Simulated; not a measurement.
# Zr2Pd6Si6, PBE: a self-consistent calculation at fixed positions

Program: an electronic-structure code (development build), plane waves with its own PAW datasets. The cell is strained, with displaced atoms. It was generated, and needn't be a real material.

## Input

Lengths are in Å, energies in eV and positions fractional. Keys for the starting density, mixing and convergence are left out.

```yaml
crystal:
  lattice:
    - [3.846789, -0.002227, -0.008284]
    - [1.927937, -7.827525, -0.014156]
    - [0.015294, -0.009065, -7.086911]
  atoms:
    - { symbol: Zr, position: [0.016384, 0.973471, 0.698311] }
    - { symbol: Zr, position: [0.98183, 0.015298, 0.233705] }
    - { symbol: Pd, position: [0.174736, 0.645713, 0.470844] }
    - { symbol: Pd, position: [0.748402, 0.341392, 0.903136] }
    - { symbol: Pd, position: [0.785444, 0.36614, 0.544253] }
    - { symbol: Pd, position: [0.157623, 0.647231, 0.013826] }
    - { symbol: Pd, position: [0.694806, 0.640254, 0.735209] }
    - { symbol: Pd, position: [0.398631, 0.331636, 0.25795] }
    - { symbol: Si, position: [0.444404, 0.138098, 0.984216] }
    - { symbol: Si, position: [0.587383, 0.838959, 0.453644] }
    - { symbol: Si, position: [0.52037, 0.831999, 0.047102] }
    - { symbol: Si, position: [0.332025, 0.185552, 0.535916] }
    - { symbol: Si, position: [0.268516, 0.487261, 0.766481] }
    - { symbol: Si, position: [0.782513, 0.52727, 0.262796] }
kpoints:
  mp_grid: { grid: [5, 3, 3], shift: [0.5, 0.0, 0.5] }
magnetization:
  spin_polarized: false
scf:
  occupations: { method: fermi_dirac }
  lower_state_search: "off"
hamiltonian:
  pseudopotentials: { kind: paw }
  xc: pbe
basis:
  ecutwfc: 420
```

## Result

- Free energy: -54025.6473 eV per cell, -3858.9748 eV per atom (its zero depends on the PAW datasets)
- Energy extrapolated to zero smearing: -54025.5610 eV per cell
- Valence electrons: 156
- k-points at the start of the run: 23
- Spin: not polarised

Electrons near each atom are the smooth valence density's integral over a sphere (radii in Å: Zr 1.40, Pd 1.40, Si 1.40). The spheres may overlap, only waves up to 11 Å⁻¹ are summed, and the values aren't ionic charges.

| Atom | Electrons |
|---|---|
| Zr 1 | 10.01 |
| Zr 2 | 10.10 |
| Pd 3 | 17.68 |
| Pd 4 | 17.71 |
| Pd 5 | 17.85 |
| Pd 6 | 17.71 |
| Pd 7 | 17.88 |
| Pd 8 | 17.67 |
| Si 9 | 3.62 |
| Si 10 | 3.65 |
| Si 11 | 3.66 |
| Si 12 | 3.77 |
| Si 13 | 4.61 |
| Si 14 | 3.60 |

Long-wave Fourier components of the smooth valence density, as its integral over the cell times exp(-iG·r), in electrons:

| h k l | d, Å | Re | Im |
|---|---|---|---|
| 0 1 0 | 7.826 | -38.1 | -0.42 |
| 0 0 1 | 7.087 | -6.60 | 8.19 |
| 0 1 1 | 5.260 | -8.24 | -8.28 |
| 0 1 -1 | 5.247 | 13.9 | 8.30 |
| 0 2 0 | 3.913 | -9.20 | -1.22 |
| 1 1 0 | 3.737 | 29.3 | 8.06 |
| 1 0 0 | 3.735 | 9.96 | 7.03 |
| 0 0 2 | 3.543 | 4.96 | 1.16 |
| 0 2 1 | 3.429 | 3.79 | -2.00 |
| 0 2 -1 | 3.422 | -10.4 | -4.79 |
| 1 1 1 | 3.312 | 29.9 | 7.85 |
| 1 0 1 | 3.309 | -31.0 | 3.10 |
| 1 0 -1 | 3.299 | 25.0 | -5.98 |
| 1 1 -1 | 3.299 | -28.8 | 3.28 |

This state isn't known to be the ground state.
